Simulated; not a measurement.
# Cu2C2O6, a composed functional: a self-consistent calculation at fixed positions

Program: an electronic-structure code (development build), plane waves with its own PAW datasets. The cell is a slab in vacuum. It was generated, and needn't be a real material.

## Input

Lengths are in Å, energies in eV and positions fractional. Keys for the starting density, mixing and convergence are left out.

```yaml
crystal:
  lattice:
    - [4.798038, 0.0, 0.0]
    - [-2.370626, -4.15567, 0.0]
    - [0.0, 0.0, 13.640022]
  atoms:
    - { symbol: Cu, position: [0.024843, 0.944046, 0.048047], spin: 1.0 }
    - { symbol: Cu, position: [0.715975, 0.292144, 0.237918], spin: -1.0 }
    - { symbol: C, position: [0.041882, 0.955634, 0.329745], spin: 0.0 }
    - { symbol: C, position: [0.387136, 0.616037, 0.145621], spin: 0.0 }
    - { symbol: O, position: [0.06254, 0.233869, 0.339386], spin: 0.0 }
    - { symbol: O, position: [0.329889, 0.96067, 0.333453], spin: 0.0 }
    - { symbol: O, position: [0.779083, 0.705582, 0.33391], spin: 0.0 }
    - { symbol: O, position: [0.373843, 0.348885, 0.145399], spin: 0.0 }
    - { symbol: O, position: [0.102171, 0.621176, 0.14598], spin: 0.0 }
    - { symbol: O, position: [0.639846, 0.889072, 0.138767], spin: 0.0 }
kpoints:
  mp_grid: { grid: [4, 4, 1], shift: [0.0, 0.5, 0.0] }
magnetization:
  spin_polarized: true
scf:
  occupations: { method: fermi_dirac }
hamiltonian:
  pseudopotentials: { kind: paw }
  xc: { exchange: r2scan, correlation: pbe }
basis:
  ecutwfc: 500
```

## Result

- Free energy: -17167.4117 eV per cell, -1716.7412 eV per atom (its zero depends on the PAW datasets)
- Energy extrapolated to zero smearing: -17167.3760 eV per cell
- Valence electrons: 82
- k-points at the start of the run: 8
- Spin: collinear
- Total spin moment of the cell: about -2.0 μB

Electrons near each atom are the smooth valence density's integral over a sphere (radii in Å: Cu 1.40, C 1.06, O 0.95). The spheres may overlap, only waves up to 11 Å⁻¹ are summed, and the values aren't ionic charges. The spin moments are the program's own, from other spheres that don't overlap.

| Atom | Electrons | Spin moment, μB |
|---|---|---|
| Cu 1 | 18.04 | -0.10 |
| Cu 2 | 18.06 | -0.74 |
| C 3 | 5.84 | 0.02 |
| C 4 | 5.82 | 0.00 |
| O 5 | 5.84 | -0.25 |
| O 6 | 5.74 | -0.27 |
| O 7 | 5.96 | -0.14 |
| O 8 | 6.02 | -0.03 |
| O 9 | 5.84 | -0.07 |
| O 10 | 5.99 | -0.04 |

Long-wave Fourier components of the smooth valence density, as its integral over the cell times exp(-iG·r), in electrons:

| h k l | d, Å | Re | Im |
|---|---|---|---|
| 0 0 1 | 13.640 | 21.5 | -59.9 |
| 0 0 2 | 6.820 | -17.6 | -14.9 |
| 0 0 3 | 4.547 | 8.09 | -5.68 |
| 1 0 0 | 4.168 | 13.6 | 6.60 |
| 0 1 0 | 4.156 | 12.8 | -3.65 |
| 1 -1 0 | 4.143 | 5.99 | -11.8 |
| 1 0 1 | 3.986 | 18.4 | -5.24 |
| 1 0 -1 | 3.986 | -0.31 | -0.10 |
| 0 1 1 | 3.975 | -0.43 | 3.95 |
| 0 1 -1 | 3.975 | 16.8 | 8.31 |
| 1 -1 1 | 3.964 | 2.26 | 1.91 |
| 1 -1 -1 | 3.964 | 17.0 | -7.58 |
| 1 0 2 | 3.556 | 12.9 | -13.8 |
| 1 0 -2 | 3.556 | 15.5 | -15.2 |

This state isn't known to be the ground state.
